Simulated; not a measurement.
# Hg2Sm2Cs2Se6, r2SCAN: a self-consistent calculation at fixed positions

Program: an electronic-structure code (development build), plane waves with its own PAW datasets. The cell is strained, with displaced atoms. It was generated, and needn't be a real material.

## Input

Lengths are in Å, energies in eV and positions fractional. Keys for the starting density, mixing and convergence are left out.

```yaml
crystal:
  lattice:
    - [4.345727, -0.151708, 0.019934]
    - [2.453148, -8.001686, 0.08616]
    - [-0.051701, 0.106964, -11.325875]
  atoms:
    - { symbol: Hg, position: [0.466844, 0.088099, 0.745312] }
    - { symbol: Hg, position: [0.576959, 0.905102, 0.257024] }
    - { symbol: Sm, position: [0.925167, 0.980278, 0.002494] }
    - { symbol: Sm, position: [0.977245, 0.995321, 0.483534] }
    - { symbol: Cs, position: [0.778981, 0.556551, 0.756528] }
    - { symbol: Cs, position: [0.26767, 0.46088, 0.266704] }
    - { symbol: Se, position: [0.378567, 0.251913, 0.961329] }
    - { symbol: Se, position: [0.653278, 0.75612, 0.442864] }
    - { symbol: Se, position: [0.589396, 0.759947, 0.052116] }
    - { symbol: Se, position: [0.380481, 0.278482, 0.55519] }
    - { symbol: Se, position: [0.08038, 0.856635, 0.74554] }
    - { symbol: Se, position: [0.897104, 0.126932, 0.237971] }
kpoints:
  mp_grid: { grid: [5, 3, 2], shift: [0.5, 0.0, 0.0] }
magnetization:
  spin_polarized: false
scf:
  occupations: { method: fermi_dirac, width: 0.0111 }
  lower_state_search: standard
hamiltonian:
  pseudopotentials: { kind: paw }
  xc: r2scan
basis:
  ecutwfc: 500
```

## Result

- Free energy: -88417.7128 eV per cell, -7368.1427 eV per atom (its zero depends on the PAW datasets)
- Energy extrapolated to zero smearing: -88417.7087 eV per cell
- Valence electrons: 186
- k-points at the start of the run: 16
- Spin: not polarised

Electrons near each atom are the smooth valence density's integral over a sphere (radii in Å: Hg 1.40, Sm 1.40, Cs 1.40, Se 1.40). The spheres may overlap, only waves up to 11 Å⁻¹ are summed, and the values aren't ionic charges.

| Atom | Electrons |
|---|---|
| Hg 1 | 18.54 |
| Hg 2 | 18.72 |
| Sm 3 | 13.64 |
| Sm 4 | 13.58 |
| Cs 5 | 6.71 |
| Cs 6 | 6.70 |
| Se 7 | 14.98 |
| Se 8 | 15.18 |
| Se 9 | 15.12 |
| Se 10 | 14.98 |
| Se 11 | 15.05 |
| Se 12 | 15.10 |

Long-wave Fourier components of the smooth valence density, as the integral over the cell of the density times exp(-iG·r), in electrons:

| h k l | d, Å | Re | Im |
|---|---|---|---|
| 0 0 1 | 11.324 | -0.46 | -3.09 |
| 0 1 0 | 7.910 | 63.7 | 4.76 |
| 0 1 -1 | 6.542 | -9.32 | 3.30 |
| 0 1 1 | 6.429 | 14.2 | -3.79 |
| 0 0 2 | 5.662 | -3.91 | -0.15 |
| 0 1 -2 | 4.645 | -7.24 | -2.07 |
| 0 1 2 | 4.564 | -17.1 | -1.38 |
| 1 1 0 | 4.260 | -22.6 | 18.4 |
| 1 0 0 | 4.110 | -23.0 | 11.8 |
| 1 1 -1 | 4.004 | 17.5 | 0.08 |
| 1 1 1 | 3.970 | -15.3 | -2.53 |
| 0 2 0 | 3.955 | -12.2 | 9.96 |
| 1 0 -1 | 3.867 | -28.8 | 0.50 |
| 1 0 1 | 3.860 | 22.8 | 1.10 |

This state isn't known to be the ground state. Spin polarisation was switched off, and a magnetic state may lie much lower.
